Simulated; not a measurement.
# Eu, r2SCAN: a self-consistent calculation at fixed positions

Program: an electronic-structure code (development build), plane waves with its own PAW datasets. The cell is a known structure type with other elements put in, then strained and with its atoms displaced. It was generated, and needn't be a real material.

## Input

Lengths are in Å, energies in eV and positions fractional. Keys for the starting density, mixing and convergence are left out.

```yaml
crystal:
  lattice:
    - [-0.00235, 2.624125, 2.632447]
    - [2.608524, 0.020303, 2.609794]
    - [2.629628, 2.622575, -0.0008]
  atoms:
    - { symbol: Eu, position: [0.923338, 0.018801, 0.072703] }
kpoints:
  mp_grid: { grid: [6, 6, 6], shift: [0.5, 0.5, 0.5] }
magnetization:
  spin_polarized: false
scf:
  occupations: { method: fermi_dirac }
  lower_state_search: standard
hamiltonian:
  pseudopotentials: { kind: paw }
  xc: r2scan
basis:
  ecutwfc: 500
```

## Result

- Free energy: -8772.5856 eV per cell, -8772.5856 eV per atom (its zero depends on the PAW datasets)
- Energy extrapolated to zero smearing: -8772.5179 eV per cell
- Valence electrons: 17
- k-points at the start of the run: 108
- Spin: not polarised

Electrons near each atom are the smooth valence density's integral over a sphere (radii in Å: Eu 1.40). The spheres may overlap, only waves up to 11 Å⁻¹ are summed, and the values aren't ionic charges.

| Atom | Electrons |
|---|---|
| Eu 1 | 14.73 |

Long-wave Fourier components of the smooth valence density, as its integral over the cell times exp(-iG·r), in electrons:

| h k l | d, Å | Re | Im |
|---|---|---|---|
| 1 0 0 | 3.034 | 8.55 | 4.47 |
| 0 0 1 | 3.031 | 8.65 | -4.25 |
| 1 1 1 | 3.030 | 9.59 | -0.90 |
| 0 1 0 | 2.999 | 9.49 | -1.13 |
| 1 1 0 | 2.621 | 7.90 | 3.01 |
| 0 1 1 | 2.620 | 7.10 | -4.60 |
| 1 0 1 | 2.613 | 8.43 | 0.21 |
| 1 0 -1 | 1.861 | 3.12 | 4.25 |
| 2 1 1 | 1.859 | 4.86 | 1.99 |
| 1 1 2 | 1.857 | 4.47 | -2.74 |
| 1 2 1 | 1.845 | 5.07 | -1.09 |
| 1 -1 0 | 1.844 | 4.27 | 2.92 |
| 0 1 -1 | 1.843 | 4.87 | 1.72 |
| 2 1 0 | 1.587 | 2.46 | 2.78 |

This state isn't known to be the ground state.
